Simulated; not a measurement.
# Yb4Mn4Si4, PBE: a self-consistent calculation at fixed positions

Program: an electronic-structure code (development build), plane waves with its own PAW datasets. The cell is strained, with displaced atoms. It was generated, and needn't be a real material.

## Input

Lengths are in Å, energies in eV and positions fractional. Keys for the starting density, mixing and convergence are left out.

```yaml
crystal:
  lattice:
    - [6.925512, -0.042103, 0.028143]
    - [-0.024475, 3.860501, 0.039262]
    - [0.032305, 0.077527, 7.976258]
  atoms:
    - { symbol: Yb, position: [0.013953, 0.253354, 0.693892] }
    - { symbol: Yb, position: [0.499533, 0.795793, 0.17486] }
    - { symbol: Yb, position: [0.509009, 0.251528, 0.826808] }
    - { symbol: Yb, position: [0.004479, 0.789561, 0.300541] }
    - { symbol: Mn, position: [0.101444, 0.266368, 0.05205] }
    - { symbol: Mn, position: [0.377455, 0.730578, 0.565073] }
    - { symbol: Mn, position: [0.61866, 0.19006, 0.447502] }
    - { symbol: Mn, position: [0.850751, 0.768975, 0.934512] }
    - { symbol: Si, position: [0.277758, 0.240494, 0.388289] }
    - { symbol: Si, position: [0.255528, 0.758212, 0.868213] }
    - { symbol: Si, position: [0.761549, 0.29695, 0.125658] }
    - { symbol: Si, position: [0.755952, 0.733284, 0.637954] }
kpoints:
  mp_grid: { grid: [3, 5, 3], shift: [0.0, 0.0, 0.0] }
magnetization:
  spin_polarized: false
scf:
  occupations: { method: fermi_dirac }
  lower_state_search: "off"
hamiltonian:
  pseudopotentials: { kind: paw }
  xc: pbe
basis:
  ecutwfc: 420
```

## Result

- Free energy: -73319.5279 eV per cell, -6109.9607 eV per atom (its zero depends on the PAW datasets)
- Energy extrapolated to zero smearing: -73319.0961 eV per cell
- Valence electrons: 172
- k-points at the start of the run: 23
- Spin: not polarised

Electrons near each atom are the smooth valence density's integral over a sphere (radii in Å: Yb 1.40, Mn 1.40, Si 1.40). The spheres may overlap, only waves up to 11 Å⁻¹ are summed, and the values aren't ionic charges.

| Atom | Electrons |
|---|---|
| Yb 1 | 22.22 |
| Yb 2 | 22.22 |
| Yb 3 | 22.25 |
| Yb 4 | 22.17 |
| Mn 5 | 14.49 |
| Mn 6 | 14.53 |
| Mn 7 | 14.47 |
| Mn 8 | 14.56 |
| Si 9 | 3.53 |
| Si 10 | 3.51 |
| Si 11 | 3.62 |
| Si 12 | 3.51 |

Long-wave Fourier components of the smooth valence density, as its integral over the cell times exp(-iG·r), in electrons:

| h k l | d, Å | Re | Im |
|---|---|---|---|
| 0 0 1 | 7.975 | 5.78 | 2.30 |
| 1 0 0 | 6.925 | -1.19 | 1.37 |
| 1 0 1 | 5.250 | 2.64 | 3.07 |
| 1 0 -1 | 5.207 | 2.71 | 4.88 |
| 0 0 2 | 3.987 | -16.2 | -0.71 |
| 0 1 0 | 3.860 | 11.9 | -0.55 |
| 0 1 1 | 3.502 | 41.8 | -10.3 |
| 1 0 2 | 3.468 | -24.2 | 0.69 |
| 2 0 0 | 3.462 | 65.7 | -4.98 |
| 0 1 -1 | 3.447 | -45.2 | 9.67 |
| 1 0 -2 | 3.443 | 8.83 | 3.63 |
| 1 -1 0 | 3.389 | -2.26 | 6.95 |
| 1 1 0 | 3.354 | -3.96 | 2.24 |
| 2 0 1 | 3.186 | -7.94 | -3.14 |

This state isn't known to be the ground state.
